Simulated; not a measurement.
# YNa2Ge2, a composed functional: a self-consistent calculation at fixed positions

Program: an electronic-structure code (development build), plane waves with its own PAW datasets. The cell is a known structure type with other elements put in, at an estimated volume. It was generated, and needn't be a real material.

## Input

Lengths are in Å, energies in eV and positions fractional. Keys for the starting density, mixing and convergence are left out.

```yaml
crystal:
  lattice:
    - [0.0, 4.473848, 0.0]
    - [4.473848, 0.0, 0.0]
    - [2.236924, 2.236924, -5.15593]
  atoms:
    - { symbol: "Y", position: [0.0, 0.0, 0.0] }
    - { symbol: Na, position: [0.75, 0.25, 0.5] }
    - { symbol: Na, position: [0.25, 0.75, 0.5] }
    - { symbol: Ge, position: [0.376, 0.376, 0.248] }
    - { symbol: Ge, position: [0.624, 0.624, 0.752] }
kpoints:
  mp_grid: { grid: [5, 5, 4], shift: [0.0, 0.0, 0.0] }
magnetization:
  spin_polarized: false
scf:
  occupations: { method: fermi_dirac, width: 0.0132 }
  lower_state_search: "off"
hamiltonian:
  pseudopotentials: { kind: paw }
  xc:
    exchange: { pbe: { weight: 1.0, kappa: 1.136, mu: 0.1347 } }
    correlation: pbesol
basis:
  ecutwfc: 420
```

## Result

- Free energy: -15280.7092 eV per cell, -3056.1418 eV per atom (its zero depends on the PAW datasets)
- Energy extrapolated to zero smearing: -15280.7085 eV per cell
- Valence electrons: 57
- k-points at the start of the run: 33
- Spin: not polarised

Electrons near each atom are the smooth valence density's integral over a sphere (radii in Å: Y 1.40, Na 1.40, Ge 1.40). The spheres may overlap, only waves up to 11 Å⁻¹ are summed, and the values aren't ionic charges.

| Atom | Electrons |
|---|---|
| Y 1 | 8.66 |
| Na 2 | 8.78 |
| Na 3 | 8.78 |
| Ge 4 | 12.97 |
| Ge 5 | 12.97 |

Long-wave Fourier components of the smooth valence density, as its integral over the cell times exp(-iG·r), in electrons:

| h k l | d, Å | Re | Im |
|---|---|---|---|
| 0 0 1 | 5.156 | -7.42 | 0.00 |
| 0 1 0 | 4.104 | -9.12 | 0.00 |
| 0 1 1 | 4.104 | -9.13 | 0.00 |
| 1 0 0 | 4.104 | -9.12 | 0.00 |
| 1 0 1 | 4.104 | -9.13 | 0.00 |
| 1 1 1 | 3.163 | 11.8 | 0.00 |
| 1 -1 0 | 3.163 | 11.8 | 0.00 |
| 0 1 2 | 2.726 | 17.4 | 0.00 |
| 0 1 -1 | 2.726 | 17.4 | 0.00 |
| 1 0 2 | 2.726 | 17.4 | 0.00 |
| 1 0 -1 | 2.726 | 17.4 | 0.00 |
| 1 1 0 | 2.696 | 17.4 | 0.00 |
| 1 1 2 | 2.696 | 17.4 | 0.00 |
| 1 -1 1 | 2.696 | 17.4 | 0.00 |

This state isn't known to be the ground state.
